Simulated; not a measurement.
# K2O4Cr2, PBE +U: a self-consistent calculation at fixed positions

Program: an electronic-structure code (development build), plane waves with its own PAW datasets. The cell matches entry 1534559 of the Crystallography Open Database, at 1.026 times its volume per atom.

## Input

Lengths are in Å, energies in eV and positions fractional. Keys for the starting density, mixing and convergence are left out.

```yaml
crystal:
  lattice:
    - [0.0, 1.77284967, 12.03163352]
    - [-1.53532655, -0.88642484, 12.03163352]
    - [1.53532655, -0.88642484, 12.03163352]
  symmetry: { detect: false, time_reversal: true }
  atoms:
    - { symbol: K, position: [0.0, 0.0, 0.0] }
    - { symbol: K, position: [0.5, 0.5, 0.5] }
    - { symbol: O, position: [0.11205, 0.11205, 0.11205] }
    - { symbol: O, position: [0.61205, 0.61205, 0.61205] }
    - { symbol: O, position: [0.38795, 0.38795, 0.38795] }
    - { symbol: O, position: [0.88795, 0.88795, 0.88795] }
    - { symbol: Cr, position: [0.25, 0.25, 0.25], spin: 3.0 }
    - { symbol: Cr, position: [0.75, 0.75, 0.75], spin: 3.0 }
kpoints:
  mp_grid: { grid: [7, 7, 7], shift: [0.0, 0.0, 0.0] }
magnetization:
  spin_polarized: true
scf:
  occupations: { method: fermi_dirac }
  lower_state_search: standard
hamiltonian:
  pseudopotentials: { kind: paw }
  xc: pbe
  hubbard: { projectors: atomic, sites: [{ species: Cr, l: d, u_eff: 5.6 }] }
basis:
  ecutwfc: 420
```

## Result

- Free energy: -12097.0997 eV per cell, -1512.1375 eV per atom (its zero depends on the PAW datasets)
- Energy extrapolated to zero smearing: -12097.0997 eV per cell
- Valence electrons: 70
- k-points at the start of the run: 172
- Spin: collinear
- Total spin moment of the cell: about 0.0 μB

Electrons near each atom are the smooth valence density's integral over a sphere (radii in Å: K 1.40, O 0.95, Cr 1.40). The spheres may overlap, only waves up to 11 Å⁻¹ are summed, and the values aren't ionic charges. The spin moments are the program's own, from other spheres that don't overlap.

| Atom | Electrons | Spin moment, μB |
|---|---|---|
| K 1 | 7.98 | 0.00 |
| K 2 | 7.98 | 0.00 |
| O 3 | 5.71 | 0.12 |
| O 4 | 5.71 | -0.12 |
| O 5 | 5.71 | 0.12 |
| O 6 | 5.71 | -0.12 |
| Cr 7 | 13.71 | 2.65 |
| Cr 8 | 13.71 | -2.65 |

Long-wave Fourier components of the smooth valence density, as its integral over the cell times exp(-iG·r), in electrons:

| h k l | d, Å | Re | Im |
|---|---|---|---|
| 2 2 2 | 6.016 | -20.4 | 0.00 |
| 4 4 4 | 3.008 | 18.3 | 0.00 |
| 0 1 1 | 2.631 | -5.44 | 0.00 |
| 1 0 1 | 2.631 | -5.44 | 0.00 |
| 1 1 0 | 2.631 | -5.44 | 0.00 |
| 2 1 1 | 2.551 | 9.92 | 0.00 |
| 1 1 2 | 2.551 | 9.92 | 0.00 |
| 1 2 1 | 2.551 | 9.92 | 0.00 |
| 2 3 3 | 2.291 | 34.1 | 0.00 |
| 3 2 3 | 2.291 | 34.1 | 0.00 |
| 3 3 2 | 2.291 | 34.1 | 0.00 |
| 4 3 3 | 2.141 | 1.94 | 0.00 |
| 3 3 4 | 2.141 | 1.94 | 0.00 |
| 3 4 3 | 2.141 | 1.94 | 0.00 |

This state isn't known to be the ground state.
